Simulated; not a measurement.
# Rh4Mg4Pr4, PBE: a self-consistent calculation at fixed positions

Program: an electronic-structure code (development build), plane waves with its own PAW datasets. The cell is strained, with displaced atoms. It was generated, and needn't be a real material.

## Input

Lengths are in Å, energies in eV and positions fractional. Keys for the starting density, mixing and convergence are left out.

```yaml
crystal:
  lattice:
    - [7.4275, -0.03296, -0.041953]
    - [-0.019, 4.25553, -0.034283]
    - [-0.050549, -0.071657, 8.862599]
  atoms:
    - { symbol: Rh, position: [0.250998, 0.232683, 0.369073] }
    - { symbol: Rh, position: [0.235466, 0.757842, 0.871453] }
    - { symbol: Rh, position: [0.758091, 0.258687, 0.120554] }
    - { symbol: Rh, position: [0.751583, 0.750511, 0.62505] }
    - { symbol: Mg, position: [0.129313, 0.253642, 0.047789] }
    - { symbol: Mg, position: [0.364332, 0.74979, 0.556019] }
    - { symbol: Mg, position: [0.63151, 0.264956, 0.449557] }
    - { symbol: Mg, position: [0.852958, 0.755043, 0.945789] }
    - { symbol: Pr, position: [0.030925, 0.245141, 0.67905] }
    - { symbol: Pr, position: [0.468479, 0.735718, 0.16839] }
    - { symbol: Pr, position: [0.531236, 0.25579, 0.824912] }
    - { symbol: Pr, position: [0.971483, 0.748148, 0.326902] }
kpoints:
  mp_grid: { grid: [3, 4, 2], shift: [0.5, 0.0, 0.0] }
magnetization:
  spin_polarized: false
scf:
  occupations: { method: fermi_dirac }
  lower_state_search: "off"
hamiltonian:
  pseudopotentials: { kind: paw }
  xc: pbe
basis:
  ecutwfc: 420
```

## Result

- Free energy: -61049.4496 eV per cell, -5087.4541 eV per atom (its zero depends on the PAW datasets)
- Energy extrapolated to zero smearing: -61048.5139 eV per cell
- Valence electrons: 160
- k-points at the start of the run: 14
- Spin: not polarised

Electrons near each atom are the smooth valence density's integral over a sphere (radii in Å: Rh 1.40, Mg 1.40, Pr 1.40). The spheres may overlap, only waves up to 11 Å⁻¹ are summed, and the values aren't ionic charges.

| Atom | Electrons |
|---|---|
| Rh 1 | 16.15 |
| Rh 2 | 16.17 |
| Rh 3 | 16.18 |
| Rh 4 | 16.17 |
| Mg 5 | 9.04 |
| Mg 6 | 9.00 |
| Mg 7 | 9.01 |
| Mg 8 | 9.06 |
| Pr 9 | 10.40 |
| Pr 10 | 10.38 |
| Pr 11 | 10.39 |
| Pr 12 | 10.39 |

Long-wave Fourier components of the smooth valence density, as its integral over the cell times exp(-iG·r), in electrons:

| h k l | d, Å | Re | Im |
|---|---|---|---|
| 0 0 1 | 8.861 | 1.15 | 1.27 |
| 1 0 0 | 7.427 | 1.93 | 0.37 |
| 1 0 -1 | 5.724 | 6.02 | 0.26 |
| 1 0 1 | 5.660 | 4.90 | 1.10 |
| 0 0 2 | 4.431 | 5.79 | 0.03 |
| 0 1 0 | 4.255 | -0.15 | 0.09 |
| 0 1 -1 | 3.860 | 19.1 | -1.81 |
| 1 0 -2 | 3.824 | -32.5 | 1.48 |
| 0 1 1 | 3.812 | -20.7 | 0.06 |
| 1 0 2 | 3.786 | 30.8 | 3.70 |
| 2 0 0 | 3.713 | -27.4 | -1.12 |
| 1 -1 0 | 3.707 | 1.75 | -3.04 |
| 1 1 0 | 3.678 | 1.36 | -2.59 |
| 2 0 -1 | 3.439 | -2.29 | -0.44 |

This state isn't known to be the ground state.
